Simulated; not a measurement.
# Hg2Sr2, a composed functional: a self-consistent calculation at fixed positions

Program: an electronic-structure code (development build), plane waves with its own PAW datasets. The cell is a known structure type with other elements put in, at an estimated volume. It was generated, and needn't be a real material.

## Input

Lengths are in Å, energies in eV and positions fractional. Keys for the starting density, mixing and convergence are left out.

```yaml
crystal:
  lattice:
    - [0.0, 4.019571, 4.019571]
    - [4.019571, 0.0, 4.019571]
    - [4.019571, 4.019571, 0.0]
  atoms:
    - { symbol: Hg, position: [0.5, 0.5, 0.5] }
    - { symbol: Hg, position: [0.75, 0.75, 0.75] }
    - { symbol: Sr, position: [0.0, 0.0, 0.0] }
    - { symbol: Sr, position: [0.25, 0.25, 0.25] }
kpoints:
  mp_grid: { grid: [2, 2, 2], shift: [0, 0, 0] }
magnetization:
  spin_polarized: false
scf:
  occupations: { method: fermi_dirac }
hamiltonian:
  pseudopotentials: { kind: paw }
  xc:
    exchange: pbe
    correlation: pbe
    exx: { coeff: 0.147, omega: 0.312 }
basis:
  ecutwfc: 420
```

## Result

The hybrid ran on the mesh above. Its free energy and density were then corrected to a 4×4×4 mesh, by adding the change that a PBE run showed between the two meshes.

- Free energy: -34722.9412 eV per cell, -8680.7353 eV per atom (its zero depends on the PAW datasets)
- Valence electrons: 60
- k-points at the start of the run: 3
- Spin: not polarised

Electrons near each atom are the smooth valence density's integral over a sphere (radii in Å: Hg 1.40, Sr 1.40). The spheres may overlap, only waves up to 11 Å⁻¹ are summed, and the values aren't ionic charges.

| Atom | Electrons |
|---|---|
| Hg 1 | 18.52 |
| Hg 2 | 18.52 |
| Sr 3 | 8.02 |
| Sr 4 | 8.02 |

Long-wave Fourier components of the smooth valence density, as its integral over the cell times exp(-iG·r), in electrons:

| h k l | d, Å | Re | Im |
|---|---|---|---|
| 0 0 1 | 4.641 | -9.59 | 9.59 |
| 0 1 0 | 4.641 | -9.59 | 9.59 |
| 1 0 0 | 4.641 | -9.59 | 9.59 |
| 1 1 1 | 4.641 | -9.59 | -9.59 |
| 0 1 -1 | 2.842 | 32.3 | 0.00 |
| 1 0 -1 | 2.842 | 32.3 | 0.00 |
| 1 1 2 | 2.842 | 32.3 | 0.00 |
| 1 2 1 | 2.842 | 32.3 | 0.00 |
| 1 -1 0 | 2.842 | 32.3 | 0.00 |
| 2 1 1 | 2.842 | 32.3 | 0.00 |
| 0 1 2 | 2.424 | -6.56 | -6.56 |
| 0 2 1 | 2.424 | -6.56 | -6.56 |
| 1 0 2 | 2.424 | -6.56 | -6.56 |
| 1 1 -1 | 2.424 | -6.56 | 6.56 |

This state isn't known to be the ground state.
